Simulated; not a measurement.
# K2CaF8Hf, PBE with spin-orbit coupling: a self-consistent calculation at fixed positions

Program: an electronic-structure code (development build), plane waves with its own PAW datasets. The cell is a known structure type with other elements put in, at an estimated volume. It was generated, and needn't be a real material.

## Input

Lengths are in Å, energies in eV and positions fractional. Keys for the starting density, mixing and convergence are left out.

```yaml
crystal:
  lattice:
    - [0.0, 5.605914, 0.0]
    - [5.605914, 0.0, 0.0]
    - [2.802957, 2.802957, -5.777287]
  atoms:
    - { symbol: K, position: [0.5, 0.5, 0.0] }
    - { symbol: Ca, position: [0.0, 0.0, 0.0] }
    - { symbol: F, position: [0.557, 0.6979, 0.1796] }
    - { symbol: F, position: [0.3021, 0.7366, 0.8204] }
    - { symbol: F, position: [0.2634, 0.1225, 0.1796] }
    - { symbol: F, position: [0.8775, 0.443, 0.8204] }
    - { symbol: F, position: [0.0072, 0.609, 0.3592] }
    - { symbol: F, position: [0.391, 0.3664, 0.6408] }
    - { symbol: F, position: [0.6336, 0.0318, 0.3592] }
    - { symbol: F, position: [0.9682, 0.9928, 0.6408] }
    - { symbol: Hf, position: [0.25, 0.75, 0.5] }
    - { symbol: K, position: [0.75, 0.25, 0.5] }
kpoints:
  mp_grid: { grid: [4, 4, 3], shift: [0.5, 0.5, 0.0] }
magnetization:
  noncollinear: true
  spin_orbit: true
scf:
  occupations: { method: fermi_dirac, width: 0.0116 }
hamiltonian:
  pseudopotentials: { kind: paw_fr }
  xc: pbe
basis:
  ecutwfc: 420
```

## Result

- Free energy: -27113.1867 eV per cell, -2259.4322 eV per atom (its zero depends on the PAW datasets)
- Energy extrapolated to zero smearing: -27113.1867 eV per cell
- Valence electrons: 110
- k-points at the start of the run: 24
- Spin: spinor wavefunctions, with every site's spin moment under 0.01 μB

Electrons near each atom are the smooth valence density's integral over a sphere (radii in Å: K 1.40, Ca 1.40, F 0.96, Hf 1.40). The spheres may overlap, only waves up to 11 Å⁻¹ are summed, and the values aren't ionic charges.

| Atom | Electrons |
|---|---|
| K 1 | 8.45 |
| Ca 2 | 8.25 |
| F 3 | 6.72 |
| F 4 | 6.72 |
| F 5 | 6.72 |
| F 6 | 6.72 |
| F 7 | 6.72 |
| F 8 | 6.72 |
| F 9 | 6.72 |
| F 10 | 6.72 |
| Hf 11 | 23.43 |
| K 12 | 8.43 |

Long-wave Fourier components of the smooth valence density, as its integral over the cell times exp(-iG·r), in electrons:

| h k l | d, Å | Re | Im |
|---|---|---|---|
| 0 0 1 | 5.777 | -19.9 | 0.00 |
| 0 1 0 | 5.044 | -0.12 | 18.7 |
| 0 1 1 | 5.044 | -0.12 | -18.7 |
| 1 0 0 | 5.044 | -0.12 | -18.7 |
| 1 0 1 | 5.044 | -0.12 | 18.7 |
| 1 1 1 | 3.964 | -14.3 | 0.00 |
| 1 -1 0 | 3.964 | -14.3 | 0.00 |
| 1 1 0 | 3.269 | 32.3 | -0.21 |
| 1 1 2 | 3.269 | 32.3 | 0.21 |
| 1 -1 1 | 3.269 | 32.3 | -0.21 |
| 1 -1 -1 | 3.269 | 32.3 | 0.21 |
| 0 1 2 | 3.175 | -5.99 | 2.41 |
| 0 1 -1 | 3.175 | -5.99 | -2.41 |
| 1 0 2 | 3.175 | -5.99 | -2.41 |

This state isn't known to be the ground state.
